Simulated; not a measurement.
# Zr2Ga6, PBE: a self-consistent calculation at fixed positions

Program: an electronic-structure code (development build), plane waves with its own PAW datasets. The cell is disordered. It was generated, and needn't be a real material.

## Input

Lengths are in Å, energies in eV and positions fractional. Keys for the starting density, mixing and convergence are left out.

```yaml
crystal:
  lattice:
    - [5.241736, -0.995251, -0.3845]
    - [0.744046, 5.370676, 0.421256]
    - [-0.406338, 0.966429, 5.419422]
  atoms:
    - { symbol: Zr, position: [0.350957, 0.328707, 0.919234] }
    - { symbol: Zr, position: [0.570607, 0.777284, 0.17873] }
    - { symbol: Ga, position: [0.023079, 0.499821, 0.363777] }
    - { symbol: Ga, position: [0.427572, 0.274567, 0.442846] }
    - { symbol: Ga, position: [0.839509, 0.234956, 0.719648] }
    - { symbol: Ga, position: [0.164529, 0.891047, 0.593181] }
    - { symbol: Ga, position: [0.051392, 0.875552, 0.019927] }
    - { symbol: Ga, position: [0.754245, 0.685321, 0.706938] }
kpoints:
  mp_grid: { grid: [4, 4, 4], shift: [0.5, 0.5, 0.0] }
magnetization:
  spin_polarized: false
scf:
  occupations: { method: fermi_dirac }
  lower_state_search: "off"
hamiltonian:
  pseudopotentials: { kind: paw }
  xc: pbe
basis:
  ecutwfc: 420
```

## Result

- Free energy: -31065.3273 eV per cell, -3883.1659 eV per atom (its zero depends on the PAW datasets)
- Energy extrapolated to zero smearing: -31065.2411 eV per cell
- Valence electrons: 102
- k-points at the start of the run: 32
- Spin: not polarised

Electrons near each atom are the smooth valence density's integral over a sphere (radii in Å: Zr 1.40, Ga 1.40). The spheres may overlap, only waves up to 11 Å⁻¹ are summed, and the values aren't ionic charges.

| Atom | Electrons |
|---|---|
| Zr 1 | 9.98 |
| Zr 2 | 9.98 |
| Ga 3 | 12.18 |
| Ga 4 | 12.31 |
| Ga 5 | 12.32 |
| Ga 6 | 12.07 |
| Ga 7 | 12.45 |
| Ga 8 | 12.21 |

Long-wave Fourier components of the smooth valence density, as its integral over the cell times exp(-iG·r), in electrons:

| h k l | d, Å | Re | Im |
|---|---|---|---|
| 0 0 1 | 5.285 | -9.28 | 10.5 |
| 0 1 0 | 5.280 | -2.49 | 4.02 |
| 1 0 0 | 5.266 | 10.0 | -2.50 |
| 0 1 1 | 4.266 | 12.5 | 14.3 |
| 1 0 -1 | 4.087 | 9.93 | -6.22 |
| 1 -1 0 | 3.755 | 9.37 | -18.0 |
| 1 1 0 | 3.703 | -2.15 | 4.40 |
| 1 -1 -1 | 3.580 | 5.63 | 1.38 |
| 1 0 1 | 3.453 | -10.8 | 7.48 |
| 0 1 -1 | 3.364 | 3.10 | 2.05 |
| 1 1 1 | 3.100 | 13.2 | 15.2 |
| 1 1 -1 | 2.969 | -0.13 | -11.2 |
| 1 -1 1 | 2.717 | 15.4 | 12.2 |
| 0 0 2 | 2.642 | 1.07 | -3.14 |

This state isn't known to be the ground state.
